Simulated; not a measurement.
# Tl3Y3Mg3, a composed functional: a self-consistent calculation at fixed positions

Program: an electronic-structure code (development build), plane waves with its own PAW datasets. The cell is a known structure type with other elements put in, at an estimated volume. It was generated, and needn't be a real material.

## Input

Lengths are in Å, energies in eV and positions fractional. Keys for the starting density, mixing and convergence are left out.

```yaml
crystal:
  lattice:
    - [3.770336, 6.530413, 0.0]
    - [-3.770336, 6.530413, 0.0]
    - [0.0, 0.0, 4.621104]
  atoms:
    - { symbol: Tl, position: [0.3333, 0.3334, 0.5] }
    - { symbol: Tl, position: [0.6667, 0.6666, 0.5] }
    - { symbol: Tl, position: [0.0, 0.0, 0.0] }
    - { symbol: "Y", position: [0.57295, 0.42705, 0.0] }
    - { symbol: "Y", position: [0.42705, 0.0, 0.0] }
    - { symbol: "Y", position: [0.0, 0.57295, 0.0] }
    - { symbol: Mg, position: [0.2437, 0.7563, 0.5] }
    - { symbol: Mg, position: [0.7563, 0.0, 0.5] }
    - { symbol: Mg, position: [0.0, 0.2437, 0.5] }
kpoints:
  mp_grid: { grid: [3, 3, 4], shift: [0.0, 0.0, 0.0] }
magnetization:
  spin_polarized: false
scf:
  occupations: { method: gaussian, width: 0.0226 }
  lower_state_search: "off"
hamiltonian:
  pseudopotentials: { kind: paw }
  xc: { exchange: slater, correlation: lda }
basis:
  ecutwfc: 420
```

## Result

- Free energy: -50385.2248 eV per cell, -5598.3583 eV per atom (its zero depends on the PAW datasets)
- Energy extrapolated to zero smearing: -50385.2237 eV per cell
- Valence electrons: 102
- k-points at the start of the run: 12
- Spin: not polarised

Electrons near each atom are the smooth valence density's integral over a sphere (radii in Å: Tl 1.40, Y 1.40, Mg 1.40). The spheres may overlap, only waves up to 11 Å⁻¹ are summed, and the values aren't ionic charges.

| Atom | Electrons |
|---|---|
| Tl 1 | 11.54 |
| Tl 2 | 11.54 |
| Tl 3 | 11.52 |
| Y 4 | 8.80 |
| Y 5 | 8.80 |
| Y 6 | 8.80 |
| Mg 7 | 8.97 |
| Mg 8 | 8.97 |
| Mg 9 | 8.97 |

Long-wave Fourier components of the smooth valence density, as its integral over the cell times exp(-iG·r), in electrons:

| h k l | d, Å | Re | Im |
|---|---|---|---|
| 0 1 0 | 6.530 | 2.51 | 0.00 |
| 1 1 0 | 6.530 | 2.52 | 0.00 |
| 1 0 0 | 6.530 | 2.52 | 0.00 |
| 0 0 1 | 4.621 | -12.0 | 0.00 |
| 0 1 1 | 3.772 | 3.58 | 0.00 |
| 0 1 -1 | 3.772 | 3.58 | 0.00 |
| 1 1 1 | 3.772 | 3.57 | 0.00 |
| 1 1 -1 | 3.772 | 3.57 | 0.00 |
| 1 0 1 | 3.772 | 3.57 | 0.00 |
| 1 0 -1 | 3.772 | 3.57 | 0.00 |
| 1 2 0 | 3.770 | 11.0 | 3.98 |
| 1 -1 0 | 3.770 | 11.0 | 3.98 |
| 2 1 0 | 3.770 | 11.0 | -3.98 |
| 0 2 0 | 3.265 | 5.26 | 0.00 |

This state isn't known to be the ground state.
